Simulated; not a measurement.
# Ag2Ga2Se4, r2SCAN: a self-consistent calculation at fixed positions

Program: an electronic-structure code (development build), plane waves with its own PAW datasets. The cell is strained, with displaced atoms. It was generated, and needn't be a real material.

## Input

Lengths are in Å, energies in eV and positions fractional. Keys for the starting density, mixing and convergence are left out.

```yaml
crystal:
  lattice:
    - [0.010545, 5.976222, 0.04839]
    - [6.019146, 0.010545, -0.004527]
    - [3.018957, 2.94944, -5.367568]
  atoms:
    - { symbol: Ag, position: [0.000996, 0.998897, 0.001921] }
    - { symbol: Ag, position: [0.77085, 0.268956, 0.483421] }
    - { symbol: Ga, position: [0.497715, 0.502321, 0.997762] }
    - { symbol: Ga, position: [0.234095, 0.741857, 0.512397] }
    - { symbol: Se, position: [0.361493, 0.409994, 0.758422] }
    - { symbol: Se, position: [0.592979, 0.117681, 0.244073] }
    - { symbol: Se, position: [0.872833, 0.840104, 0.750734] }
    - { symbol: Se, position: [0.153696, 0.609236, 0.258703] }
kpoints:
  mp_grid: { grid: [4, 4, 4], shift: [0.5, 0.5, 0.5] }
magnetization:
  spin_polarized: false
scf:
  occupations: { method: fermi_dirac }
  lower_state_search: "off"
hamiltonian:
  pseudopotentials: { kind: paw }
  xc: r2scan
basis:
  ecutwfc: 500
```

## Result

- Free energy: -44705.0799 eV per cell, -5588.1350 eV per atom (its zero depends on the PAW datasets)
- Energy extrapolated to zero smearing: -44705.0799 eV per cell
- Valence electrons: 128
- k-points at the start of the run: 32
- Spin: not polarised

Electrons near each atom are the smooth valence density's integral over a sphere (radii in Å: Ag 1.40, Ga 1.40, Se 1.40). The spheres may overlap, only waves up to 11 Å⁻¹ are summed, and the values aren't ionic charges.

| Atom | Electrons |
|---|---|
| Ag 1 | 18.07 |
| Ag 2 | 18.06 |
| Ga 3 | 12.17 |
| Ga 4 | 12.19 |
| Se 5 | 15.17 |
| Se 6 | 15.11 |
| Se 7 | 15.17 |
| Se 8 | 15.21 |

Long-wave Fourier components of the smooth valence density, as the integral over the cell of the density times exp(-iG·r), in electrons:

| h k l | d, Å | Re | Im |
|---|---|---|---|
| 0 0 1 | 5.389 | 0.68 | -0.90 |
| 1 0 0 | 5.263 | 5.55 | 0.47 |
| 0 1 1 | 5.259 | 0.70 | 0.20 |
| 0 1 0 | 5.252 | -2.03 | -1.15 |
| 1 0 1 | 5.191 | 0.18 | -1.01 |
| 1 1 1 | 4.248 | 0.10 | 2.82 |
| 1 -1 0 | 4.233 | -0.20 | 2.59 |
| 1 1 0 | 3.353 | 42.7 | 43.9 |
| 1 -1 -1 | 3.349 | 46.6 | -45.5 |
| 1 1 2 | 3.319 | 47.3 | -45.6 |
| 1 -1 1 | 3.309 | 46.9 | 45.8 |
| 1 0 -1 | 3.101 | 0.67 | -6.81 |
| 0 1 2 | 3.087 | 8.91 | -9.65 |
| 0 1 -1 | 3.083 | 12.1 | 6.19 |

This state isn't known to be the ground state.
